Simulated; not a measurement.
# Ta2O7SrLi2, r2SCAN: a self-consistent calculation at fixed positions

Program: an electronic-structure code (development build), plane waves with its own PAW datasets. The cell is a slab in vacuum. It was generated, and needn't be a real material.

## Input

Lengths are in Å, energies in eV and positions fractional. Keys for the starting density, mixing and convergence are left out.

```yaml
crystal:
  lattice:
    - [4.009453, 0.0, 0.0]
    - [1.922712, -9.677544, 0.0]
    - [0.0, 0.0, 20.59489507]
  atoms:
    - { symbol: Ta, position: [0.596846, 0.835253, 0.58026133] }
    - { symbol: Ta, position: [0.359409, 0.302829, 0.54690454] }
    - { symbol: O, position: [0.73083, 0.568548, 0.41272364] }
    - { symbol: O, position: [0.25499, 0.497332, 0.52320867] }
    - { symbol: O, position: [0.914354, 0.26907, 0.5428219] }
    - { symbol: O, position: [0.394457, 0.203019, 0.44747586] }
    - { symbol: O, position: [0.076733, 0.88884, 0.58727636] }
    - { symbol: O, position: [0.607532, 0.822896, 0.48790443] }
    - { symbol: Sr, position: [0.988673, 0.025755, 0.46261276] }
    - { symbol: O, position: [0.482377, 0.081629, 0.55819977] }
    - { symbol: Li, position: [0.740723, 0.54663, 0.51125985] }
    - { symbol: Li, position: [0.289696, 0.510955, 0.41786547] }
kpoints:
  mp_grid: { grid: [5, 2, 1], shift: [0.0, 0.0, 0.0] }
magnetization:
  spin_polarized: false
scf:
  occupations: { method: gaussian, width: 0.018 }
  lower_state_search: "off"
hamiltonian:
  pseudopotentials: { kind: paw }
  xc: r2scan
efield:
  axis: 3
  dipole_correction: true
basis:
  ecutwfc: 500
```

## Result

- Free energy: -27835.7476 eV per cell, -2319.6456 eV per atom (its zero depends on the PAW datasets)
- Energy extrapolated to zero smearing: -27835.7445 eV per cell
- Valence electrons: 84
- k-points at the start of the run: 6
- Spin: not polarised

Electrons near each atom are the smooth valence density's integral over a sphere (radii in Å: Ta 1.40, O 0.95, Sr 1.40, Li 1.40). The spheres may overlap, only waves up to 11 Å⁻¹ are summed, and the values aren't ionic charges.

| Atom | Electrons |
|---|---|
| Ta 1 | 11.08 |
| Ta 2 | 11.31 |
| O 3 | 5.43 |
| O 4 | 5.67 |
| O 5 | 5.75 |
| O 6 | 5.50 |
| O 7 | 5.66 |
| O 8 | 5.59 |
| Sr 9 | 7.93 |
| O 10 | 5.57 |
| Li 11 | 2.98 |
| Li 12 | 2.81 |

Long-wave Fourier components of the smooth valence density, as its integral over the cell times exp(-iG·r), in electrons:

| h k l | d, Å | Re | Im |
|---|---|---|---|
| 0 0 1 | 20.595 | -77.5 | 8.44 |
| 0 0 2 | 10.297 | 59.9 | -14.7 |
| 0 1 0 | 9.678 | 7.47 | -4.48 |
| 0 1 1 | 8.759 | -8.12 | 11.8 |
| 0 1 -1 | 8.759 | -5.29 | -0.91 |
| 0 1 2 | 7.052 | 6.27 | -17.5 |
| 0 1 -2 | 7.052 | 2.97 | 2.25 |
| 0 0 3 | 6.865 | -36.4 | 17.5 |
| 0 1 3 | 5.599 | -1.89 | 18.6 |
| 0 1 -3 | 5.599 | -1.56 | 0.54 |
| 0 0 4 | 5.149 | 13.2 | -16.9 |
| 0 2 0 | 4.839 | -1.48 | 8.89 |
| 0 2 1 | 4.710 | -8.85 | -13.7 |
| 0 2 -1 | 4.710 | 11.8 | -2.28 |

This state isn't known to be the ground state.
